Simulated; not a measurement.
# C31, r2SCAN: a self-consistent calculation at fixed positions

Program: an electronic-structure code (development build), plane waves with its own PAW datasets. The cell is a crystal's, with a point defect. It was generated, and needn't be a real material.

## Input

Lengths are in Å, energies in eV and positions fractional. Keys for the starting density, mixing and convergence are left out.

```yaml
crystal:
  lattice:
    - [-3.58525017, 3.58525017, 3.58525017]
    - [3.58525017, -3.58525017, 3.58525017]
    - [3.58525017, 3.58525017, -3.58525017]
  atoms:
    - { symbol: C, position: [0.0, 0.0, 0.009944607], spin: 0.25 }
    - { symbol: C, position: [0.0, 0.259944607, 0.75], spin: 0.25 }
    - { symbol: C, position: [0.0, 0.5, 0.5] }
    - { symbol: C, position: [0.0, 0.75, 0.25] }
    - { symbol: C, position: [0.259944607, 0.0, 0.75], spin: 0.25 }
    - { symbol: C, position: [0.25, 0.25, 0.5] }
    - { symbol: C, position: [0.25, 0.5, 0.25] }
    - { symbol: C, position: [0.25, 0.75, 0.0] }
    - { symbol: C, position: [0.5, 0.0, 0.5] }
    - { symbol: C, position: [0.5, 0.25, 0.25] }
    - { symbol: C, position: [0.5, 0.5, 0.0] }
    - { symbol: C, position: [0.5, 0.75, 0.75] }
    - { symbol: C, position: [0.75, 0.0, 0.25] }
    - { symbol: C, position: [0.75, 0.25, 0.0] }
    - { symbol: C, position: [0.75, 0.5, 0.75] }
    - { symbol: C, position: [0.740055393, 0.740055393, 0.490055393], spin: 0.25 }
    - { symbol: C, position: [0.25, 0.25, 0.25] }
    - { symbol: C, position: [0.25, 0.5, 0.0] }
    - { symbol: C, position: [0.25, 0.75, 0.75] }
    - { symbol: C, position: [0.25, 0.0, 0.5] }
    - { symbol: C, position: [0.5, 0.25, 0.0] }
    - { symbol: C, position: [0.5, 0.5, 0.75] }
    - { symbol: C, position: [0.5, 0.75, 0.5] }
    - { symbol: C, position: [0.5, 0.0, 0.25] }
    - { symbol: C, position: [0.75, 0.25, 0.75] }
    - { symbol: C, position: [0.75, 0.5, 0.5] }
    - { symbol: C, position: [0.75, 0.75, 0.25] }
    - { symbol: C, position: [0.75, 0.0, 0.0] }
    - { symbol: C, position: [0.0, 0.25, 0.5] }
    - { symbol: C, position: [0.0, 0.5, 0.25] }
    - { symbol: C, position: [0.0, 0.75, 0.0] }
kpoints:
  mp_grid: { grid: [4, 4, 4], shift: [0.5, 0.5, 0.5] }
magnetization:
  spin_polarized: true
scf:
  occupations: { method: gaussian, width: 0.0315 }
hamiltonian:
  pseudopotentials: { kind: paw }
  xc: r2scan
basis:
  ecutwfc: 500
total_charge: 1
```

## Result

- Free energy: -7804.3773 eV per cell, -251.7541 eV per atom (its zero depends on the PAW datasets)
- Energy extrapolated to zero smearing: -7804.3760 eV per cell
- Valence electrons: 123
- k-points at the start of the run: 32 (the crystal's symmetry wasn't imposed)
- Spin: collinear
- Total spin moment of the cell: about 1.0 μB

Electrons near each atom are the smooth valence density's integral over a sphere (radii in Å: C 1.06). The spheres may overlap, only waves up to 11 Å⁻¹ are summed, and the values aren't ionic charges. The spin moments are the program's own, from other spheres that don't overlap.

| Atom | Electrons | Spin moment, μB |
|---|---|---|
| C 1 | 4.30 | 0.19 |
| C 2 | 4.30 | 0.19 |
| C 3 | 4.63 | 0.01 |
| C 4 | 4.63 | 0.01 |
| C 5 | 4.30 | 0.19 |
| C 6 | 4.63 | 0.01 |
| C 7 | 4.63 | 0.00 |
| C 8 | 4.63 | 0.01 |
| C 9 | 4.63 | 0.01 |
| C 10 | 4.63 | 0.00 |
| C 11 | 4.63 | 0.00 |
| C 12 | 4.63 | 0.01 |
| C 13 | 4.63 | 0.01 |
| C 14 | 4.63 | 0.01 |
| C 15 | 4.63 | 0.01 |
| C 16 | 4.26 | -0.08 |
| C 17 | 4.65 | -0.01 |
| C 18 | 4.65 | -0.01 |
| C 19 | 4.65 | -0.01 |
| C 20 | 4.65 | -0.01 |
| C 21 | 4.65 | -0.01 |
| C 22 | 4.64 | 0.00 |
| C 23 | 4.65 | 0.00 |
| C 24 | 4.64 | 0.00 |
| C 25 | 4.65 | -0.01 |
| C 26 | 4.65 | 0.00 |
| C 27 | 4.65 | 0.00 |
| C 28 | 4.65 | -0.01 |
| C 29 | 4.65 | -0.01 |
| C 30 | 4.64 | 0.00 |
| C 31 | 4.65 | -0.01 |

Long-wave Fourier components of the smooth valence density, as its integral over the cell times exp(-iG·r), in electrons:

| h k l | d, Å | Re | Im |
|---|---|---|---|
| 1 0 0 | 5.070 | -3.64 | -0.02 |
| 0 0 1 | 5.070 | 0.02 | -3.64 |
| 0 1 0 | 5.070 | -3.64 | -0.02 |
| 0 1 -1 | 5.070 | 0.00 | 3.68 |
| 1 0 -1 | 5.070 | 0.00 | 3.68 |
| 1 -1 0 | 5.070 | -3.68 | 0.00 |
| 1 1 -1 | 3.585 | -0.03 | 3.31 |
| 1 -1 1 | 3.585 | 0.03 | -3.31 |
| 1 -1 -1 | 3.585 | 0.03 | 3.31 |
| 0 1 1 | 2.927 | 0.18 | -2.49 |
| 0 1 -2 | 2.927 | 2.53 | 0.14 |
| 0 2 -1 | 2.927 | 0.14 | 2.53 |
| 1 0 1 | 2.927 | 0.18 | -2.49 |
| 1 0 -2 | 2.927 | 2.53 | 0.14 |

This state isn't known to be the ground state.
